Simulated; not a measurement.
# InO3P, a composed functional: a self-consistent calculation at fixed positions

Program: an electronic-structure code (development build), plane waves with its own PAW datasets. The system is an isolated atom, molecule or cluster in a periodic box.

## Input

Lengths are in Å, energies in eV and positions fractional. Keys for the starting density, mixing and convergence are left out.

```yaml
crystal:
  lattice:
    - [15.725291, 0.0, 0.0]
    - [0.0, 15.725291, 0.0]
    - [0.0, 0.0, 15.725291]
  atoms:
    - { symbol: In, position: [0.5, 0.5, 0.5] }
    - { symbol: O, position: [0.428289393, 0.501666439, 0.613018281] }
    - { symbol: O, position: [0.45014843, 0.620959882, 0.493377907] }
    - { symbol: P, position: [0.499630734, 0.692624508, 0.454102809] }
    - { symbol: O, position: [0.50190308, 0.763099404, 0.517468306] }
kpoints:
  mp_grid: { grid: [1, 1, 1], shift: [0.0, 0.0, 0.0] }
magnetization:
  spin_polarized: false
scf:
  occupations: { method: fermi_dirac }
  lower_state_search: "off"
hamiltonian:
  pseudopotentials: { kind: paw }
  xc: { exchange: { b88: 0.59, rpw86: 0.41 }, correlation: lyp }
basis:
  ecutwfc: 420
```

## Result

- Free energy: -8097.8785 eV per cell, -1619.5757 eV per atom (its zero depends on the PAW datasets)
- Energy extrapolated to zero smearing: -8097.7349 eV per cell
- Valence electrons: 36
- k-points at the start of the run: 1
- Spin: not polarised

Electrons near each atom are the smooth valence density's integral over a sphere (radii in Å: In 1.40, O 0.95, P 1.39). The spheres may overlap, only waves up to 11 Å⁻¹ are summed, and the values aren't ionic charges.

| Atom | Electrons |
|---|---|
| In 1 | 11.40 |
| O 2 | 5.29 |
| O 3 | 5.88 |
| P 4 | 7.18 |
| O 5 | 5.75 |

Long-wave Fourier components of the smooth valence density, as its integral over the cell times exp(-iG·r), in electrons:

| h k l | d, Å | Re | Im |
|---|---|---|---|
| 0 0 1 | 15.725 | -33.5 | 3.23 |
| 0 1 0 | 15.725 | -23.9 | 14.7 |
| 1 0 0 | 15.725 | -34.3 | -4.53 |
| 0 1 1 | 11.120 | 22.5 | -17.5 |
| 0 1 -1 | 11.120 | 21.2 | -10.8 |
| 1 0 1 | 11.120 | 33.8 | 1.00 |
| 1 0 -1 | 11.120 | 30.4 | 6.64 |
| 1 1 0 | 11.120 | 23.8 | -10.1 |
| 1 -1 0 | 11.120 | 21.4 | 18.2 |
| 1 1 1 | 9.079 | -24.3 | 13.2 |
| 1 1 -1 | 9.079 | -19.7 | 7.41 |
| 1 -1 1 | 9.079 | -20.7 | -14.1 |
| 1 -1 -1 | 9.079 | -18.5 | -20.0 |
| 0 0 2 | 7.863 | 27.3 | -4.55 |

This state isn't known to be the ground state.
